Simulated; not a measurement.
# In4As4Ta2, PBE with spin-orbit coupling: a self-consistent calculation at fixed positions

Program: an electronic-structure code (development build), plane waves with its own PAW datasets. The cell is a known structure type with other elements put in, then strained and with its atoms displaced. It was generated, and needn't be a real material.

## Input

Lengths are in Å, energies in eV and positions fractional. Keys for the starting density, mixing and convergence are left out.

```yaml
crystal:
  lattice:
    - [4.004832, 0.004931, 0.049543]
    - [-1.998145, 3.495066, 0.021969]
    - [0.211708, 0.23063, 17.456331]
  atoms:
    - { symbol: In, position: [0.357138, 0.67269, 0.181185] }
    - { symbol: In, position: [0.689076, 0.301806, 0.659266] }
    - { symbol: In, position: [0.354483, 0.70471, 0.329217] }
    - { symbol: In, position: [0.685638, 0.334524, 0.818442] }
    - { symbol: As, position: [0.257359, 0.617324, 0.594734] }
    - { symbol: As, position: [0.606133, 0.346414, 0.096022] }
    - { symbol: As, position: [0.340022, 0.669531, 0.899689] }
    - { symbol: As, position: [0.661331, 0.367964, 0.388872] }
    - { symbol: Ta, position: [0.031251, 0.963551, 0.995662] }
    - { symbol: Ta, position: [0.012687, 0.002143, 0.501154] }
kpoints:
  mp_grid: { grid: [5, 5, 1], shift: [0.0, 0.0, 0.5] }
magnetization:
  noncollinear: true
  spin_orbit: true
scf:
  occupations: { method: fermi_dirac }
hamiltonian:
  pseudopotentials: { kind: paw_fr }
  xc: pbe
basis:
  ecutwfc: 420
```

## Result

- Free energy: -61729.0758 eV per cell, -6172.9076 eV per atom (its zero depends on the PAW datasets)
- Energy extrapolated to zero smearing: -61728.9460 eV per cell
- Valence electrons: 138
- k-points at the start of the run: 13
- Spin: spinor wavefunctions, with every site's spin moment under 0.01 μB

Electrons near each atom are the smooth valence density's integral over a sphere (radii in Å: In 1.40, As 1.40, Ta 1.40). The spheres may overlap, only waves up to 11 Å⁻¹ are summed, and the values aren't ionic charges.

| Atom | Electrons |
|---|---|
| In 1 | 11.56 |
| In 2 | 11.72 |
| In 3 | 11.71 |
| In 4 | 11.49 |
| As 5 | 14.43 |
| As 6 | 14.17 |
| As 7 | 14.17 |
| As 8 | 14.25 |
| Ta 9 | 10.85 |
| Ta 10 | 10.83 |

Long-wave Fourier components of the smooth valence density, as its integral over the cell times exp(-iG·r), in electrons:

| h k l | d, Å | Re | Im |
|---|---|---|---|
| 0 0 1 | 17.448 | -1.75 | -0.91 |
| 0 0 2 | 8.724 | 13.6 | 0.64 |
| 0 0 3 | 5.816 | 2.82 | 4.58 |
| 0 0 4 | 4.362 | -34.5 | -6.10 |
| 0 1 0 | 3.497 | -25.7 | 1.77 |
| 0 0 5 | 3.490 | 5.69 | 4.13 |
| 1 0 0 | 3.478 | -22.9 | -4.00 |
| 1 -1 0 | 3.472 | -21.4 | -4.90 |
| 0 1 1 | 3.446 | 9.01 | 3.17 |
| 1 0 1 | 3.433 | -10.5 | 7.38 |
| 0 1 -1 | 3.411 | -5.09 | 2.39 |
| 1 -1 1 | 3.410 | 5.33 | -9.61 |
| 1 -1 -1 | 3.400 | 4.43 | 4.36 |
| 1 0 -1 | 3.388 | -2.57 | -10.0 |

This state isn't known to be the ground state.
